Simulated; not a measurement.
# Ir2Ag2Se2, r2SCAN with spin-orbit coupling: a self-consistent calculation at fixed positions

Program: an electronic-structure code (development build), plane waves with its own PAW datasets. The cell is a known structure type with other elements put in, at an estimated volume. It was generated, and needn't be a real material.

## Input

Lengths are in Å, energies in eV and positions fractional. Keys for the starting density, mixing and convergence are left out.

```yaml
crystal:
  lattice:
    - [4.083454, 0.0, 0.0]
    - [0.0, 4.048638, 0.0]
    - [0.0, 0.0, 6.276881]
  atoms:
    - { symbol: Ir, position: [0.25, 0.75, 0.105] }
    - { symbol: Ir, position: [0.75, 0.25, 0.895] }
    - { symbol: Ag, position: [0.25, 0.25, 0.449] }
    - { symbol: Ag, position: [0.75, 0.75, 0.551] }
    - { symbol: Se, position: [0.25, 0.25, 0.873] }
    - { symbol: Se, position: [0.75, 0.75, 0.127] }
kpoints:
  mp_grid: { grid: [5, 5, 3], shift: [0.0, 0.0, 0.5] }
magnetization:
  noncollinear: true
  spin_orbit: true
scf:
  occupations: { method: fermi_dirac }
hamiltonian:
  pseudopotentials: { kind: paw_fr }
  xc: r2scan
basis:
  ecutwfc: 500
```

## Result

- Free energy: -49981.7636 eV per cell, -8330.2939 eV per atom (its zero depends on the PAW datasets)
- Energy extrapolated to zero smearing: -49981.7239 eV per cell
- Valence electrons: 104
- k-points at the start of the run: 18
- Spin: spinor wavefunctions, with every site's spin moment under 0.01 μB

Electrons near each atom are the smooth valence density's integral over a sphere (radii in Å: Ir 1.40, Ag 1.40, Se 1.40). The spheres may overlap, only waves up to 11 Å⁻¹ are summed, and the values aren't ionic charges.

| Atom | Electrons |
|---|---|
| Ir 1 | 17.02 |
| Ir 2 | 17.02 |
| Ag 3 | 18.02 |
| Ag 4 | 18.02 |
| Se 5 | 16.59 |
| Se 6 | 16.59 |

Long-wave Fourier components of the smooth valence density, as its integral over the cell times exp(-iG·r), in electrons:

| h k l | d, Å | Re | Im |
|---|---|---|---|
| 0 0 1 | 6.277 | 11.1 | 0.00 |
| 1 0 1 | 3.423 | -5.77 | 0.00 |
| 1 0 -1 | 3.423 | 5.77 | 0.00 |
| 0 1 1 | 3.402 | 21.8 | 0.00 |
| 0 1 -1 | 3.402 | -21.8 | 0.00 |
| 0 0 2 | 3.138 | 25.5 | 0.00 |
| 1 1 0 | 2.875 | -26.3 | 0.00 |
| 1 -1 0 | 2.875 | 26.3 | 0.00 |
| 1 1 1 | 2.614 | 21.4 | 0.00 |
| 1 1 -1 | 2.614 | 21.4 | 0.00 |
| 1 -1 1 | 2.614 | -21.4 | 0.00 |
| 1 -1 -1 | 2.614 | -21.4 | 0.00 |
| 1 0 2 | 2.488 | 16.2 | 0.00 |
| 1 0 -2 | 2.488 | -16.2 | 0.00 |

This state isn't known to be the ground state.
